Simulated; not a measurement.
# VF3, PBEsol +U: a self-consistent calculation at fixed positions

Program: an electronic-structure code (development build), plane waves with its own PAW datasets. The cell is a known structure type with other elements put in, at an estimated volume. It was generated, and needn't be a real material.

## Input

Lengths are in Å, energies in eV and positions fractional. Keys for the starting density, mixing and convergence are left out.

```yaml
crystal:
  lattice:
    - [3.80886795, 0.0, 0.0]
    - [0.0, 3.80886795, 0.0]
    - [0.0, 0.0, 3.80886795]
  atoms:
    - { symbol: V, position: [0.0, 0.0, 0.0], spin: 2.0 }
    - { symbol: F, position: [0.5, 0.0, 0.0] }
    - { symbol: F, position: [0.0, 0.5, 0.0] }
    - { symbol: F, position: [0.0, 0.0, 0.5] }
kpoints:
  mp_grid: { grid: [5, 5, 5], shift: [0.0, 0.0, 0.0] }
magnetization:
  spin_polarized: true
scf:
  occupations: { method: fermi_dirac, width: 0.0289 }
hamiltonian:
  pseudopotentials: { kind: paw }
  xc: pbesol
  hubbard:
    projectors: all-electron-ortho-atomic
    sites: [{ species: V, l: d, u_eff: 3.44 }]
basis:
  ecutwfc: 420
```

## Result

- Free energy: -5287.5547 eV per cell, -1321.8887 eV per atom (its zero depends on the PAW datasets)
- Energy extrapolated to zero smearing: -5287.5547 eV per cell
- Valence electrons: 34
- k-points at the start of the run: 63 (the crystal's symmetry wasn't imposed)
- Spin: collinear
- Total spin moment of the cell: about 2.0 μB

Electrons near each atom are the smooth valence density's integral over a sphere (radii in Å: V 1.40, F 0.96). The spheres may overlap, only waves up to 11 Å⁻¹ are summed, and the values aren't ionic charges. The spin moments are the program's own, from other spheres that don't overlap.

| Atom | Electrons | Spin moment, μB |
|---|---|---|
| V 1 | 13.16 | 1.50 |
| F 2 | 6.78 | 0.02 |
| F 3 | 6.78 | 0.02 |
| F 4 | 6.78 | 0.02 |

Eigenvalues of the Hubbard occupation matrices (spin up; spin down):

- V 1 3d: 0.12 0.20 0.20 0.99 0.99; 0.07 0.07 0.09 0.17 0.17

Long-wave Fourier components of the smooth valence density, as the integral over the cell of the density times exp(-iG·r), in electrons:

| h k l | d, Å | Re | Im |
|---|---|---|---|
| 0 0 1 | 3.809 | 15.4 | 0.00 |
| 0 1 0 | 3.809 | 15.4 | 0.00 |
| 1 0 0 | 3.809 | 15.4 | 0.00 |
| 0 1 1 | 2.693 | 2.46 | 0.00 |
| 0 1 -1 | 2.693 | 2.34 | 0.00 |
| 1 0 1 | 2.693 | 2.34 | 0.00 |
| 1 0 -1 | 2.693 | 2.46 | 0.00 |
| 1 1 0 | 2.693 | 2.34 | 0.00 |
| 1 -1 0 | 2.693 | 2.46 | 0.00 |
| 1 1 1 | 2.199 | -6.83 | 0.00 |
| 1 1 -1 | 2.199 | -6.83 | 0.00 |
| 1 -1 1 | 2.199 | -6.83 | 0.00 |
| 1 -1 -1 | 2.199 | -6.74 | 0.00 |
| 0 0 2 | 1.904 | 16.7 | 0.00 |

This state isn't known to be the ground state.
